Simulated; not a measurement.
# Pd3Mn9N3, PBE: a self-consistent calculation at fixed positions

Program: an electronic-structure code (development build), plane waves with its own PAW datasets. The cell is a slab in vacuum. It was generated, and needn't be a real material.

## Input

Lengths are in Å, energies in eV and positions fractional. Keys for the starting density, mixing and convergence are left out.

```yaml
crystal:
  lattice:
    - [3.922316, 0.0, 0.0]
    - [0.023696, 3.810865, 0.0]
    - [0.0, 0.0, 18.61639]
  atoms:
    - { symbol: Pd, position: [0.009758, 0.985967, 0.15426] }
    - { symbol: Pd, position: [0.980315, 0.930073, 0.366234] }
    - { symbol: Pd, position: [0.95856, 0.898135, 0.564225] }
    - { symbol: Mn, position: [0.490566, 0.460585, 0.154554] }
    - { symbol: Mn, position: [0.453915, 0.440462, 0.362672] }
    - { symbol: Mn, position: [0.456703, 0.408577, 0.567216] }
    - { symbol: Mn, position: [0.989836, 0.507734, 0.055213] }
    - { symbol: Mn, position: [0.002602, 0.467391, 0.256008] }
    - { symbol: Mn, position: [0.95413, 0.4411, 0.46422] }
    - { symbol: Mn, position: [0.492786, 0.975901, 0.050825] }
    - { symbol: Mn, position: [0.46955, 0.94207, 0.257753] }
    - { symbol: Mn, position: [0.461465, 0.90761, 0.46206] }
    - { symbol: "N", position: [0.503196, 0.481012, 0.05134] }
    - { symbol: "N", position: [0.466943, 0.454427, 0.260582] }
    - { symbol: "N", position: [0.471759, 0.437372, 0.461933] }
kpoints:
  mp_grid: { grid: [5, 5, 1], shift: [0.0, 0.5, 0.0] }
magnetization:
  spin_polarized: false
scf:
  occupations: { method: fermi_dirac }
  lower_state_search: "off"
hamiltonian:
  pseudopotentials: { kind: paw }
  xc: pbe
basis:
  ecutwfc: 420
```

## Result

- Free energy: -57156.2154 eV per cell, -3810.4144 eV per atom (its zero depends on the PAW datasets)
- Energy extrapolated to zero smearing: -57155.7464 eV per cell
- Valence electrons: 204
- k-points at the start of the run: 13
- Spin: not polarised

Electrons near each atom are the smooth valence density's integral over a sphere (radii in Å: Pd 1.40, Mn 1.40, N 1.02). The spheres may overlap, only waves up to 11 Å⁻¹ are summed, and the values aren't ionic charges.

| Atom | Electrons |
|---|---|
| Pd 1 | 17.44 |
| Pd 2 | 17.43 |
| Pd 3 | 17.24 |
| Mn 4 | 15.06 |
| Mn 5 | 15.28 |
| Mn 6 | 14.42 |
| Mn 7 | 14.81 |
| Mn 8 | 15.06 |
| Mn 9 | 15.07 |
| Mn 10 | 14.93 |
| Mn 11 | 15.15 |
| Mn 12 | 15.29 |
| N 13 | 5.08 |
| N 14 | 5.24 |
| N 15 | 5.27 |

Long-wave Fourier components of the smooth valence density, as its integral over the cell times exp(-iG·r), in electrons:

| h k l | d, Å | Re | Im |
|---|---|---|---|
| 0 0 1 | 18.616 | -35.5 | -92.2 |
| 0 0 2 | 9.308 | 28.8 | -23.7 |
| 0 0 3 | 6.205 | -16.7 | -10.9 |
| 0 0 4 | 4.654 | 4.70 | -26.5 |
| 1 0 0 | 3.922 | -5.32 | -6.02 |
| 1 0 1 | 3.838 | -7.97 | 3.55 |
| 1 0 -1 | 3.838 | 3.85 | -2.69 |
| 0 1 0 | 3.811 | -8.21 | 5.00 |
| 0 1 1 | 3.733 | 0.79 | 1.75 |
| 0 1 -1 | 3.733 | -0.43 | -7.01 |
| 0 0 5 | 3.723 | 6.80 | -8.60 |
| 1 0 2 | 3.615 | -0.99 | 2.99 |
| 1 0 -2 | 3.615 | -3.19 | 5.94 |
| 0 1 2 | 3.527 | -3.46 | 2.88 |

This state isn't known to be the ground state.
